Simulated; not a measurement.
# Ge2Au2Sc2, PBE: a self-consistent calculation at fixed positions

Program: an electronic-structure code (development build), plane waves with its own PAW datasets. The cell is a known structure type with other elements put in, then strained and with its atoms displaced. It was generated, and needn't be a real material.

## Input

Lengths are in Å, energies in eV and positions fractional. Keys for the starting density, mixing and convergence are left out.

```yaml
crystal:
  lattice:
    - [2.068976, 3.571065, -0.023733]
    - [-2.086448, 3.581152, -0.023315]
    - [-0.000691, -0.045017, 6.952487]
  atoms:
    - { symbol: Ge, position: [0.354626, 0.323162, 0.849931] }
    - { symbol: Ge, position: [0.69745, 0.628858, 0.338289] }
    - { symbol: Au, position: [0.299073, 0.369406, 0.263397] }
    - { symbol: Au, position: [0.661046, 0.691572, 0.757651] }
    - { symbol: Sc, position: [0.060802, 0.933878, 0.040992] }
    - { symbol: Sc, position: [0.952502, 0.032915, 0.555088] }
kpoints:
  mp_grid: { grid: [5, 5, 3], shift: [0.5, 0.5, 0.5] }
magnetization:
  spin_polarized: false
scf:
  occupations: { method: fermi_dirac, width: 0.0625 }
  lower_state_search: "off"
hamiltonian:
  pseudopotentials: { kind: paw }
  xc: pbe
basis:
  ecutwfc: 420
```

## Result

- Free energy: -39162.9153 eV per cell, -6527.1526 eV per atom (its zero depends on the PAW datasets)
- Energy extrapolated to zero smearing: -39162.9044 eV per cell
- Valence electrons: 88
- k-points at the start of the run: 38
- Spin: not polarised

Electrons near each atom are the smooth valence density's integral over a sphere (radii in Å: Ge 1.40, Au 1.40, Sc 1.40). The spheres may overlap, only waves up to 11 Å⁻¹ are summed, and the values aren't ionic charges.

| Atom | Electrons |
|---|---|
| Ge 1 | 13.46 |
| Ge 2 | 13.56 |
| Au 3 | 18.29 |
| Au 4 | 18.26 |
| Sc 5 | 9.75 |
| Sc 6 | 9.68 |

Long-wave Fourier components of the smooth valence density, as the integral over the cell of the density times exp(-iG·r), in electrons:

| h k l | d, Å | Re | Im |
|---|---|---|---|
| 0 0 1 | 6.952 | 0.41 | 0.33 |
| 0 1 0 | 3.601 | -12.3 | 2.36 |
| 1 0 0 | 3.585 | -7.45 | -0.36 |
| 1 1 0 | 3.576 | -9.73 | 2.01 |
| 0 0 2 | 3.476 | -22.2 | 14.8 |
| 0 1 -1 | 3.205 | 7.18 | -10.8 |
| 1 1 -1 | 3.197 | -5.31 | 8.75 |
| 1 0 -1 | 3.195 | 7.08 | -8.08 |
| 0 1 1 | 3.189 | -4.60 | 3.02 |
| 1 0 1 | 3.178 | -10.8 | -16.9 |
| 1 1 1 | 3.163 | 5.67 | 7.80 |
| 1 1 -2 | 2.509 | 22.9 | 15.5 |
| 0 1 -2 | 2.509 | 19.5 | 14.8 |
| 1 0 -2 | 2.504 | 19.1 | 13.1 |

This state isn't known to be the ground state.
